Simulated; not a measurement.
# Sm2S6Eu2, PBE: a self-consistent calculation at fixed positions

Program: an electronic-structure code (development build), plane waves with its own PAW datasets. The cell is a known structure type with other elements put in, at an estimated volume. It was generated, and needn't be a real material.

## Input

Lengths are in Å, energies in eV and positions fractional. Keys for the starting density, mixing and convergence are left out.

```yaml
crystal:
  lattice:
    - [3.920609, 0.0, 0.0]
    - [1.960304, -6.425935, 0.0]
    - [0.0, 0.0, -9.717749]
  atoms:
    - { symbol: Sm, position: [0.7494, 0.5012, 0.75] }
    - { symbol: Sm, position: [0.2506, 0.4988, 0.25] }
    - { symbol: S, position: [0.35482, 0.29036, 0.93481] }
    - { symbol: S, position: [0.64518, 0.70964, 0.43481] }
    - { symbol: S, position: [0.64518, 0.70964, 0.06519] }
    - { symbol: S, position: [0.35482, 0.29036, 0.56519] }
    - { symbol: S, position: [0.09061, 0.81878, 0.75] }
    - { symbol: S, position: [0.90939, 0.18122, 0.25] }
    - { symbol: Eu, position: [0.0, 0.0, 0.0] }
    - { symbol: Eu, position: [0.0, 0.0, 0.5] }
kpoints:
  mp_grid: { grid: [5, 3, 2], shift: [0.0, 0.0, 0.5] }
magnetization:
  spin_polarized: false
scf:
  occupations: { method: fermi_dirac }
  lower_state_search: "off"
hamiltonian:
  pseudopotentials: { kind: paw }
  xc: pbe
basis:
  ecutwfc: 420
```

## Result

- Free energy: -39431.4236 eV per cell, -3943.1424 eV per atom (its zero depends on the PAW datasets)
- Energy extrapolated to zero smearing: -39429.8174 eV per cell
- Valence electrons: 102
- k-points at the start of the run: 8
- Spin: not polarised

Electrons near each atom are the smooth valence density's integral over a sphere (radii in Å: Sm 1.40, S 1.32, Eu 1.40). The spheres may overlap, only waves up to 11 Å⁻¹ are summed, and the values aren't ionic charges.

| Atom | Electrons |
|---|---|
| Sm 1 | 13.56 |
| Sm 2 | 13.56 |
| S 3 | 5.31 |
| S 4 | 5.31 |
| S 5 | 5.31 |
| S 6 | 5.31 |
| S 7 | 5.39 |
| S 8 | 5.39 |
| Eu 9 | 14.76 |
| Eu 10 | 14.76 |

Long-wave Fourier components of the smooth valence density, as its integral over the cell times exp(-iG·r), in electrons:

| h k l | d, Å | Re | Im |
|---|---|---|---|
| 0 1 0 | 6.426 | 1.26 | 0.00 |
| 0 1 1 | 5.360 | -1.52 | 0.00 |
| 0 1 -1 | 5.360 | 1.52 | 0.00 |
| 0 0 2 | 4.859 | 5.34 | 0.00 |
| 0 1 2 | 3.876 | 38.7 | 0.00 |
| 0 1 -2 | 3.876 | 38.7 | 0.00 |
| 1 1 0 | 3.750 | 19.8 | 0.00 |
| 1 0 0 | 3.750 | 19.8 | 0.00 |
| 1 0 1 | 3.498 | -11.8 | 0.00 |
| 1 0 -1 | 3.498 | 11.8 | 0.00 |
| 1 1 1 | 3.498 | 11.8 | 0.00 |
| 1 1 -1 | 3.498 | -11.8 | 0.00 |
| 0 2 0 | 3.213 | 24.4 | 0.00 |
| 0 2 1 | 3.051 | -6.00 | 0.00 |

This state isn't known to be the ground state.
